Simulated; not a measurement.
# I2C2O6, r2SCANh: a self-consistent calculation at fixed positions

Program: an electronic-structure code (development build), plane waves with its own PAW datasets. The cell is a known structure type with other elements put in, at an estimated volume. It was generated, and needn't be a real material.

## Input

Lengths are in Å, energies in eV and positions fractional. Keys for the starting density, mixing and convergence are left out.

```yaml
crystal:
  lattice:
    - [5.808625, 0.0, 0.0]
    - [-2.904313, 5.030418, 0.0]
    - [0.0, -3.353608, 6.345312]
  atoms:
    - { symbol: I, position: [0.0, 0.0, 0.0] }
    - { symbol: I, position: [0.5, 0.0, 0.5] }
    - { symbol: C, position: [0.25, 0.5, 0.75] }
    - { symbol: C, position: [0.75, 0.5, 0.25] }
    - { symbol: O, position: [0.5195, 0.5, 0.75] }
    - { symbol: O, position: [0.25, 0.7695, 0.75] }
    - { symbol: O, position: [0.9805, 0.2305, 0.75] }
    - { symbol: O, position: [0.4805, 0.5, 0.25] }
    - { symbol: O, position: [0.75, 0.2305, 0.25] }
    - { symbol: O, position: [0.0195, 0.7695, 0.25] }
kpoints:
  mp_grid: { grid: [2, 2, 2], shift: [0, 0, 0] }
magnetization:
  spin_polarized: false
scf:
  occupations: { method: fermi_dirac }
hamiltonian:
  pseudopotentials: { kind: paw }
  xc: r2scanh
basis:
  ecutwfc: 500
```

## Result

The hybrid ran on the mesh above. Its free energy and density were then corrected to a 4×4×3 mesh, by adding the change that an r2SCAN run showed between the two meshes.

- Free energy: -18947.4123 eV per cell, -1894.7412 eV per atom (its zero depends on the PAW datasets)
- Valence electrons: 78
- k-points at the start of the run: 4
- Spin: not polarised

Electrons near each atom are the smooth valence density's integral over a sphere (radii in Å: I 1.40, C 1.06, O 0.95). The spheres may overlap, only waves up to 11 Å⁻¹ are summed, and the values aren't ionic charges.

| Atom | Electrons |
|---|---|
| I 1 | 14.66 |
| I 2 | 14.66 |
| C 3 | 3.70 |
| C 4 | 3.70 |
| O 5 | 5.47 |
| O 6 | 5.47 |
| O 7 | 5.47 |
| O 8 | 5.47 |
| O 9 | 5.47 |
| O 10 | 5.47 |

Long-wave Fourier components of the smooth valence density, as its integral over the cell times exp(-iG·r), in electrons:

| h k l | d, Å | Re | Im |
|---|---|---|---|
| 1 0 -1 | 4.447 | 12.2 | 0.00 |
| 0 1 0 | 4.447 | 12.2 | 0.00 |
| 1 -1 1 | 4.447 | 12.2 | 0.00 |
| 0 1 -2 | 3.457 | 33.8 | 0.00 |
| 1 0 1 | 3.457 | 33.8 | 0.00 |
| 1 -1 -1 | 3.457 | 33.8 | 0.00 |
| 0 0 2 | 3.173 | -10.3 | 0.00 |
| 1 1 -1 | 2.904 | 12.6 | 0.00 |
| 1 -2 1 | 2.904 | 12.6 | 0.00 |
| 2 -1 0 | 2.904 | 12.6 | 0.00 |
| 2 -1 1 | 2.641 | -17.7 | 0.00 |
| 1 1 0 | 2.641 | 17.7 | 0.00 |
| 1 1 -2 | 2.641 | -17.7 | 0.00 |
| 1 -2 0 | 2.641 | -17.7 | 0.00 |

This state isn't known to be the ground state.
